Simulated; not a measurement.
# Yb2Ni2Al4, PBE: a self-consistent calculation at fixed positions

Program: an electronic-structure code (development build), plane waves with its own PAW datasets. The cell is strained, with displaced atoms. It was generated, and needn't be a real material.

## Input

Lengths are in Å, energies in eV and positions fractional. Keys for the starting density, mixing and convergence are left out.

```yaml
crystal:
  lattice:
    - [4.112772, 0.026016, -0.040144]
    - [2.024547, -4.967617, -0.026315]
    - [0.067804, -0.008617, -6.99161]
  atoms:
    - { symbol: Yb, position: [0.463523, 0.115445, 0.772919] }
    - { symbol: Yb, position: [0.602192, 0.890489, 0.180863] }
    - { symbol: Ni, position: [0.715972, 0.563701, 0.748249] }
    - { symbol: Ni, position: [0.340572, 0.496057, 0.248107] }
    - { symbol: Al, position: [0.129128, 0.722706, 0.92947] }
    - { symbol: Al, position: [0.880343, 0.300562, 0.430022] }
    - { symbol: Al, position: [0.924442, 0.290931, 0.072346] }
    - { symbol: Al, position: [0.160006, 0.759713, 0.557779] }
kpoints:
  mp_grid: { grid: [5, 4, 3], shift: [0.5, 0.0, 0.5] }
magnetization:
  spin_polarized: false
scf:
  occupations: { method: fermi_dirac }
  lower_state_search: "off"
hamiltonian:
  pseudopotentials: { kind: paw }
  xc: pbe
basis:
  ecutwfc: 420
```

## Result

- Free energy: -41422.2051 eV per cell, -5177.7756 eV per atom (its zero depends on the PAW datasets)
- Energy extrapolated to zero smearing: -41422.0517 eV per cell
- Valence electrons: 96
- k-points at the start of the run: 31
- Spin: not polarised

Electrons near each atom are the smooth valence density's integral over a sphere (radii in Å: Yb 1.40, Ni 1.38, Al 1.40). The spheres may overlap, only waves up to 11 Å⁻¹ are summed, and the values aren't ionic charges.

| Atom | Electrons |
|---|---|
| Yb 1 | 22.16 |
| Yb 2 | 22.21 |
| Ni 3 | 17.72 |
| Ni 4 | 17.75 |
| Al 5 | 2.37 |
| Al 6 | 2.13 |
| Al 7 | 2.27 |
| Al 8 | 2.11 |

Long-wave Fourier components of the smooth valence density, as its integral over the cell times exp(-iG·r), in electrons:

| h k l | d, Å | Re | Im |
|---|---|---|---|
| 0 0 1 | 6.991 | 12.4 | 1.63 |
| 0 1 0 | 4.980 | -1.13 | 5.47 |
| 0 1 1 | 4.061 | 23.2 | 5.40 |
| 0 1 -1 | 4.051 | -7.05 | 0.95 |
| 1 0 0 | 3.818 | -41.1 | 8.47 |
| 1 1 0 | 3.784 | -27.4 | 5.38 |
| 0 0 2 | 3.495 | -55.5 | -9.17 |
| 1 0 1 | 3.375 | -20.0 | 3.87 |
| 1 1 1 | 3.354 | 6.58 | -7.93 |
| 1 0 -1 | 3.327 | 3.72 | 3.09 |
| 1 1 -1 | 3.302 | -26.1 | 10.5 |
| 0 1 2 | 2.865 | 16.8 | -6.70 |
| 0 1 -2 | 2.857 | -4.79 | 4.34 |
| 1 0 2 | 2.600 | 39.3 | 0.92 |

This state isn't known to be the ground state.
